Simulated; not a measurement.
# Sr2Mn2H2Ga2, PBE with spin-orbit coupling: a self-consistent calculation at fixed positions

Program: an electronic-structure code (development build), plane waves with its own PAW datasets. The cell is a known structure type with other elements put in, at an estimated volume. It was generated, and needn't be a real material.

## Input

Lengths are in Å, energies in eV and positions fractional. Keys for the starting density, mixing and convergence are left out.

```yaml
crystal:
  lattice:
    - [4.226486, 0.0, 0.0]
    - [-4.226486, 7.320496, 0.0]
    - [0.0, 0.0, 4.894272]
  atoms:
    - { symbol: Sr, position: [0.0, 0.0, 0.0] }
    - { symbol: Sr, position: [0.0, 0.5, 0.0] }
    - { symbol: Mn, position: [0.3333, 0.33335, 0.4521], spin: 4.5, spin_axis: [-0.39598, 0.8256, -0.40199] }
    - { symbol: Mn, position: [0.3333, 0.83335, 0.4521], spin: 4.5, spin_axis: [-0.92558, -0.25402, 0.28065] }
    - { symbol: H, position: [0.6667, 0.16665, 0.9366] }
    - { symbol: H, position: [0.6667, 0.66665, 0.9366] }
    - { symbol: Ga, position: [0.6667, 0.16665, 0.6006] }
    - { symbol: Ga, position: [0.6667, 0.66665, 0.6006] }
kpoints:
  mp_grid: { grid: [5, 3, 4], shift: [0.0, 0.5, 0.5] }
magnetization:
  noncollinear: true
  spin_orbit: true
scf:
  occupations: { method: fermi_dirac }
hamiltonian:
  pseudopotentials: { kind: paw_fr }
  xc: pbe
basis:
  ecutwfc: 420
```

## Result

- Free energy: -22484.2119 eV per cell, -2810.5265 eV per atom (its zero depends on the PAW datasets)
- Energy extrapolated to zero smearing: -22484.1222 eV per cell
- Valence electrons: 78
- k-points at the start of the run: 60
- Spin: spinor wavefunctions
- Total spin moment of the cell: about (-7.5, 3.2, -0.7) μB

Electrons near each atom are the smooth valence density's integral over a sphere (radii in Å: Sr 1.40, Mn 1.40, H 0.66, Ga 1.40). The spheres may overlap, only waves up to 11 Å⁻¹ are summed, and the values aren't ionic charges. The spin moments are the program's own, under a smooth weight round each atom that overlaps its neighbours', so an atom can show some of a neighbour's spin and they needn't add up to the total.

| Atom | Electrons | Spin moment (x, y, z), μB |
|---|---|---|
| Sr 1 | 8.12 | -0.04, 0.02, 0.00 |
| Sr 2 | 8.12 | -0.04, 0.02, 0.00 |
| Mn 3 | 14.15 | -3.14, 1.40, -0.31 |
| Mn 4 | 14.15 | -3.18, 1.33, -0.27 |
| H 5 | 0.69 | -0.01, 0.01, 0.00 |
| H 6 | 0.69 | -0.01, 0.01, 0.00 |
| Ga 7 | 12.33 | 0.05, -0.02, 0.01 |
| Ga 8 | 12.33 | 0.05, -0.02, 0.01 |

Long-wave Fourier components of the smooth valence density, as its integral over the cell times exp(-iG·r), in electrons:

| h k l | d, Å | Re | Im |
|---|---|---|---|
| 0 0 1 | 4.894 | -26.9 | 6.39 |
| 0 2 0 | 3.660 | -10.9 | 1.11 |
| 1 0 0 | 3.660 | -10.9 | -1.11 |
| 1 -2 0 | 3.660 | -10.9 | 1.11 |
| 0 2 1 | 2.931 | 40.1 | -8.02 |
| 0 2 -1 | 2.931 | 10.5 | -2.91 |
| 1 0 1 | 2.931 | 10.5 | 2.91 |
| 1 0 -1 | 2.931 | 40.1 | 8.01 |
| 1 -2 1 | 2.931 | 40.1 | -8.01 |
| 1 -2 -1 | 2.931 | 10.5 | -2.90 |
| 0 0 2 | 2.447 | 27.8 | -4.24 |
| 1 2 0 | 2.113 | 36.5 | 0.00 |
| 1 -4 0 | 2.113 | 36.5 | 0.00 |
| 2 -2 0 | 2.113 | 36.5 | 0.00 |

This state isn't known to be the ground state.
